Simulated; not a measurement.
# Eu2Y2, r2SCAN +U: a self-consistent calculation at fixed positions

Program: an electronic-structure code (development build), plane waves with its own PAW datasets. The cell is a known structure type with other elements put in, at an estimated volume. It was generated, and needn't be a real material.

## Input

Lengths are in Å, energies in eV and positions fractional. Keys for the starting density, mixing and convergence are left out.

```yaml
crystal:
  lattice:
    - [0.0, 3.02609958, 3.02609958]
    - [6.05219916, 0.0, 6.05219916]
    - [3.02609958, 3.02609958, 0.0]
  atoms:
    - { symbol: Eu, position: [0.0, 0.0, 0.0], spin: 7.0 }
    - { symbol: Eu, position: [0.0, 0.5, 0.0], spin: 7.0 }
    - { symbol: "Y", position: [0.5, 0.25, 0.5] }
    - { symbol: "Y", position: [0.5, 0.75, 0.5] }
kpoints:
  mp_grid: { grid: [5, 3, 5], shift: [0.0, 0.0, 0.0] }
magnetization:
  spin_polarized: true
  magnetic_field: -25.5
scf:
  occupations: { method: fermi_dirac, width: 0.014 }
hamiltonian:
  pseudopotentials: { kind: paw }
  xc: r2scan
  hubbard:
    projectors: all-electron-ortho-atomic
    sites: [{ species: Eu, l: f, u_eff: 3.91 }]
basis:
  ecutwfc: 500
```

## Result

- Free energy: -25275.6313 eV per cell, -6318.9078 eV per atom (its zero depends on the PAW datasets)
- Energy extrapolated to zero smearing: -25275.6299 eV per cell
- Valence electrons: 56
- k-points at the start of the run: 24
- Spin: collinear
- Total spin moment of the cell: about -15.9 μB

Electrons near each atom are the smooth valence density's integral over a sphere (radii in Å: Eu 1.40, Y 1.40). The spheres may overlap, only waves up to 11 Å⁻¹ are summed, and the values aren't ionic charges. The spin moments are the program's own, from other spheres that don't overlap.

| Atom | Electrons | Spin moment, μB |
|---|---|---|
| Eu 1 | 15.15 | -7.07 |
| Eu 2 | 15.15 | -7.07 |
| Y 3 | 9.07 | -0.37 |
| Y 4 | 9.07 | -0.37 |

Long-wave Fourier components of the smooth valence density, as its integral over the cell times exp(-iG·r), in electrons:

| h k l | d, Å | Re | Im |
|---|---|---|---|
| 1 2 1 | 3.494 | 9.78 | 0.00 |
| 0 0 1 | 3.494 | 9.78 | 0.00 |
| 0 2 0 | 3.494 | 9.77 | 0.00 |
| 1 0 0 | 3.494 | 9.78 | 0.00 |
| 0 2 1 | 3.026 | 29.8 | 0.00 |
| 1 0 1 | 3.026 | 29.9 | 0.00 |
| 1 2 0 | 3.026 | 29.8 | 0.00 |
| 0 2 -1 | 2.140 | 20.0 | 0.00 |
| 1 0 -1 | 2.140 | 20.0 | 0.00 |
| 1 2 2 | 2.140 | 20.0 | 0.00 |
| 1 4 1 | 2.140 | 20.0 | 0.00 |
| 1 -2 0 | 2.140 | 20.0 | 0.00 |
| 2 2 1 | 2.140 | 20.0 | 0.00 |
| 0 2 2 | 1.825 | 5.60 | 0.00 |

This state isn't known to be the ground state.
